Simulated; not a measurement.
# Ir2CB2Ce, r2SCAN with spin-orbit coupling: a self-consistent calculation at fixed positions

Program: an electronic-structure code (development build), plane waves with its own PAW datasets. The cell is strained, with displaced atoms. It was generated, and needn't be a real material.

## Input

Lengths are in Å, energies in eV and positions fractional. Keys for the starting density, mixing and convergence are left out.

```yaml
crystal:
  lattice:
    - [-0.03594, 4.02793, -0.066541]
    - [3.872739, -0.03594, -0.002934]
    - [1.922347, 2.08552, -5.161355]
  atoms:
    - { symbol: Ir, position: [0.739223, 0.257007, 0.512374] }
    - { symbol: Ir, position: [0.268035, 0.722898, 0.479686] }
    - { symbol: C, position: [0.001444, 0.998041, 0.004114] }
    - { symbol: B, position: [0.122197, 0.153799, 0.677522] }
    - { symbol: B, position: [0.871171, 0.847703, 0.290898] }
    - { symbol: Ce, position: [0.510326, 0.48269, 0.006919] }
kpoints:
  mp_grid: { grid: [5, 5, 4], shift: [0.0, 0.5, 0.5] }
magnetization:
  noncollinear: true
  spin_orbit: true
scf:
  occupations: { method: gaussian, width: 0.0143 }
hamiltonian:
  pseudopotentials: { kind: paw_fr }
  xc: r2scan
basis:
  ecutwfc: 500
```

## Result

- Free energy: -30990.7988 eV per cell, -5165.1331 eV per atom (its zero depends on the PAW datasets)
- Energy extrapolated to zero smearing: -30990.7986 eV per cell
- Valence electrons: 56
- k-points at the start of the run: 50
- Spin: spinor wavefunctions, with every site's spin moment under 0.01 μB

Electrons near each atom are the smooth valence density's integral over a sphere (radii in Å: Ir 1.40, C 1.06, B 1.15, Ce 1.40). The spheres may overlap, only waves up to 11 Å⁻¹ are summed, and the values aren't ionic charges.

| Atom | Electrons |
|---|---|
| Ir 1 | 16.34 |
| Ir 2 | 16.35 |
| C 3 | 4.01 |
| B 4 | 3.30 |
| B 5 | 3.48 |
| Ce 6 | 9.26 |

Long-wave Fourier components of the smooth valence density, as its integral over the cell times exp(-iG·r), in electrons:

| h k l | d, Å | Re | Im |
|---|---|---|---|
| 0 0 1 | 5.124 | -17.8 | -1.31 |
| 1 0 1 | 3.791 | -2.14 | 0.76 |
| 1 0 0 | 3.704 | -2.84 | 0.48 |
| 0 1 1 | 3.625 | 3.76 | 0.18 |
| 0 1 0 | 3.620 | -3.60 | -0.78 |
| 1 -1 0 | 2.817 | -9.63 | 0.92 |
| 1 1 1 | 2.766 | -9.76 | -0.96 |
| 1 0 2 | 2.650 | -1.49 | -0.04 |
| 0 1 2 | 2.564 | -8.31 | -1.16 |
| 0 0 2 | 2.562 | 19.9 | 0.07 |
| 1 0 -1 | 2.562 | 0.10 | 0.13 |
| 0 1 -1 | 2.559 | -3.10 | -0.19 |
| 1 -1 1 | 2.492 | 20.0 | -1.91 |
| 1 1 2 | 2.459 | 19.3 | 0.93 |

A later search on this cell and these settings reached a state 1.7 meV per atom lower, so the state above isn't the ground state. An open f shell has many self-consistent states, and a run often ends in a higher one.
